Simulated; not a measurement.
# Ir2, PBE with spin-orbit coupling: a self-consistent calculation at fixed positions

Program: an electronic-structure code (development build), plane waves with its own PAW datasets. The cell matches entry 9012960 of the Crystallography Open Database, at 1.015 times its volume per atom.

## Input

Lengths are in Å, energies in eV and positions fractional. Keys for the starting density, mixing and convergence are left out.

```yaml
crystal:
  lattice:
    - [1.92486889, 3.84973778, 1.92486889]
    - [1.92486889, 0.0, 1.92486889]
    - [-1.92486889, 0.0, 1.92486889]
  atoms:
    - { symbol: Ir, position: [0.0, 0.0, 0.0], spin: 1, spin_axis: [-0.70711, 0.0, 0.70711] }
    - { symbol: Ir, position: [0.5, 0.0, 0.5], spin: 1, spin_axis: [-0.70711, 0.0, 0.70711] }
kpoints:
  mp_grid: { grid: [5, 8, 7], shift: [0.5, 0.0, 0.0] }
magnetization:
  noncollinear: true
  spin_orbit: true
scf:
  occupations: { method: fermi_dirac, width: 0.1375 }
hamiltonian:
  pseudopotentials: { kind: paw_fr }
  xc: pbe
basis:
  ecutwfc: 420
```

## Result

- Free energy: -23934.3995 eV per cell, -11967.1998 eV per atom (its zero depends on the PAW datasets)
- Energy extrapolated to zero smearing: -23934.3346 eV per cell
- Valence electrons: 34
- k-points at the start of the run: 84
- Spin: spinor wavefunctions, with every site's spin moment under 0.01 μB

Electrons near each atom are the smooth valence density's integral over a sphere (radii in Å: Ir 1.40). The spheres may overlap, only waves up to 11 Å⁻¹ are summed, and the values aren't ionic charges.

| Atom | Electrons |
|---|---|
| Ir 1 | 16.19 |
| Ir 2 | 16.19 |

Long-wave Fourier components of the smooth valence density, as its integral over the cell times exp(-iG·r), in electrons:

| h k l | d, Å | Re | Im |
|---|---|---|---|
| 0 1 0 | 2.223 | 13.5 | 0.00 |
| 1 0 1 | 2.223 | 13.5 | 0.00 |
| 1 0 -1 | 2.223 | 13.5 | 0.00 |
| 2 1 0 | 2.223 | 13.5 | 0.00 |
| 1 1 1 | 1.925 | 10.5 | 0.00 |
| 1 1 -1 | 1.925 | 10.5 | 0.00 |
| 2 0 0 | 1.925 | 10.5 | 0.00 |
| 0 0 2 | 1.361 | 4.21 | 0.00 |
| 1 -1 1 | 1.361 | 4.21 | 0.00 |
| 1 -1 -1 | 1.361 | 4.21 | 0.00 |
| 2 2 0 | 1.361 | 4.21 | 0.00 |
| 3 1 1 | 1.361 | 4.22 | 0.00 |
| 3 1 -1 | 1.361 | 4.22 | 0.00 |
| 0 1 2 | 1.161 | 2.07 | 0.00 |

This state isn't known to be the ground state.
